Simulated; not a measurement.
# ScAuLi2, PBEsol: a self-consistent calculation at fixed positions

Program: an electronic-structure code (development build), plane waves with its own PAW datasets. The cell is a known structure type with other elements put in, then strained and with its atoms displaced. It was generated, and needn't be a real material.

## Input

Lengths are in Å, energies in eV and positions fractional. Keys for the starting density, mixing and convergence are left out.

```yaml
crystal:
  lattice:
    - [0.027647, 2.995044, 3.087245]
    - [3.12188, -0.053693, 3.168586]
    - [3.054102, 3.008605, 0.014086]
  atoms:
    - { symbol: Sc, position: [0.018635, 0.941675, 0.996104] }
    - { symbol: Au, position: [0.764115, 0.712318, 0.741631] }
    - { symbol: Li, position: [0.499544, 0.493001, 0.488666] }
    - { symbol: Li, position: [0.304756, 0.203446, 0.199434] }
kpoints:
  mp_grid: { grid: [5, 5, 5], shift: [0.0, 0.5, 0.5] }
magnetization:
  spin_polarized: false
scf:
  occupations: { method: fermi_dirac }
  lower_state_search: "off"
hamiltonian:
  pseudopotentials: { kind: paw }
  xc: pbesol
basis:
  ecutwfc: 420
```

## Result

- Free energy: -15525.4791 eV per cell, -3881.3698 eV per atom (its zero depends on the PAW datasets)
- Energy extrapolated to zero smearing: -15525.4196 eV per cell
- Valence electrons: 36
- k-points at the start of the run: 63
- Spin: not polarised

Electrons near each atom are the smooth valence density's integral over a sphere (radii in Å: Sc 1.40, Au 1.40, Li 1.40). The spheres may overlap, only waves up to 11 Å⁻¹ are summed, and the values aren't ionic charges.

| Atom | Electrons |
|---|---|
| Sc 1 | 9.82 |
| Au 2 | 18.09 |
| Li 3 | 3.16 |
| Li 4 | 3.00 |

Long-wave Fourier components of the smooth valence density, as its integral over the cell times exp(-iG·r), in electrons:

| h k l | d, Å | Re | Im |
|---|---|---|---|
| 0 1 0 | 3.627 | 2.13 | 13.7 |
| 1 1 1 | 3.543 | 6.94 | -9.37 |
| 0 0 1 | 3.523 | 5.01 | 11.3 |
| 1 0 0 | 3.503 | 5.46 | 10.4 |
| 1 1 0 | 3.119 | -5.58 | 0.02 |
| 0 1 1 | 3.073 | -5.10 | -1.79 |
| 1 0 1 | 3.028 | -5.37 | 0.02 |
| 1 2 1 | 2.223 | 14.0 | 7.33 |
| 0 1 -1 | 2.196 | 15.4 | 2.94 |
| 1 -1 0 | 2.171 | 14.3 | -5.62 |
| 1 0 -1 | 2.156 | 15.0 | -2.79 |
| 2 1 1 | 2.150 | 15.2 | 1.64 |
| 1 1 2 | 2.143 | 14.6 | 4.40 |
| 1 2 0 | 1.903 | 3.70 | -2.41 |

This state isn't known to be the ground state.
